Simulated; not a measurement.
# Sc4Co6Si2, RPBE: a self-consistent calculation at fixed positions

Program: an electronic-structure code (development build), plane waves with its own PAW datasets. The cell is disordered. It was generated, and needn't be a real material.

## Input

Lengths are in Å, energies in eV and positions fractional. Keys for the starting density, mixing and convergence are left out.

```yaml
crystal:
  lattice:
    - [4.922563, -0.90631, 0.674549]
    - [-1.034665, 5.517327, 0.564817]
    - [-1.168116, -0.57013, 6.50744]
  atoms:
    - { symbol: Sc, position: [0.349782, 0.813139, 0.558969] }
    - { symbol: Sc, position: [0.601099, 0.518034, 0.350403] }
    - { symbol: Sc, position: [0.567545, 0.741022, 0.970739] }
    - { symbol: Sc, position: [0.112287, 0.8057, 0.166289] }
    - { symbol: Co, position: [0.127659, 0.263122, 0.116543] }
    - { symbol: Co, position: [0.847536, 0.736564, 0.662939] }
    - { symbol: Co, position: [0.336008, 0.255424, 0.654975] }
    - { symbol: Co, position: [0.076754, 0.495626, 0.833071] }
    - { symbol: Co, position: [0.491329, 0.168523, 0.971762] }
    - { symbol: Co, position: [0.789676, 0.115789, 0.721385] }
    - { symbol: Si, position: [0.094716, 0.398176, 0.421695] }
    - { symbol: Si, position: [0.706732, 0.121836, 0.348948] }
kpoints:
  mp_grid: { grid: [4, 4, 3], shift: [0.5, 0.5, 0.5] }
magnetization:
  spin_polarized: false
scf:
  occupations: { method: fermi_dirac }
  lower_state_search: "off"
hamiltonian:
  pseudopotentials: { kind: paw }
  xc: rpbe
basis:
  ecutwfc: 420
```

## Result

- Free energy: -40620.6472 eV per cell, -3385.0539 eV per atom (its zero depends on the PAW datasets)
- Energy extrapolated to zero smearing: -40620.3771 eV per cell
- Valence electrons: 154
- k-points at the start of the run: 24
- Spin: not polarised

Electrons near each atom are the smooth valence density's integral over a sphere (radii in Å: Sc 1.40, Co 1.39, Si 1.40). The spheres may overlap, only waves up to 11 Å⁻¹ are summed, and the values aren't ionic charges.

| Atom | Electrons |
|---|---|
| Sc 1 | 10.14 |
| Sc 2 | 10.06 |
| Sc 3 | 9.86 |
| Sc 4 | 9.77 |
| Co 5 | 16.91 |
| Co 6 | 16.76 |
| Co 7 | 16.82 |
| Co 8 | 16.89 |
| Co 9 | 16.73 |
| Co 10 | 16.94 |
| Si 11 | 4.17 |
| Si 12 | 3.75 |

Long-wave Fourier components of the smooth valence density, as its integral over the cell times exp(-iG·r), in electrons:

| h k l | d, Å | Re | Im |
|---|---|---|---|
| 0 0 1 | 6.628 | 10.4 | 33.5 |
| 0 1 0 | 5.300 | -2.56 | -16.1 |
| 1 0 0 | 4.748 | 1.37 | -7.60 |
| 1 -1 0 | 4.347 | 5.08 | 2.19 |
| 0 1 1 | 4.223 | 4.51 | -11.3 |
| 0 1 -1 | 4.060 | -1.89 | -18.1 |
| 1 0 -1 | 3.878 | 14.0 | -12.5 |
| 1 0 1 | 3.842 | -10.5 | -6.80 |
| 1 -1 -1 | 3.707 | -5.14 | 15.0 |
| 1 -1 1 | 3.567 | -14.9 | -1.63 |
| 0 0 2 | 3.314 | -9.77 | -24.8 |
| 1 1 0 | 3.057 | -28.5 | 17.0 |
| 0 1 2 | 2.862 | 0.73 | -16.8 |
| 1 1 1 | 2.794 | -40.1 | -17.4 |

This state isn't known to be the ground state.
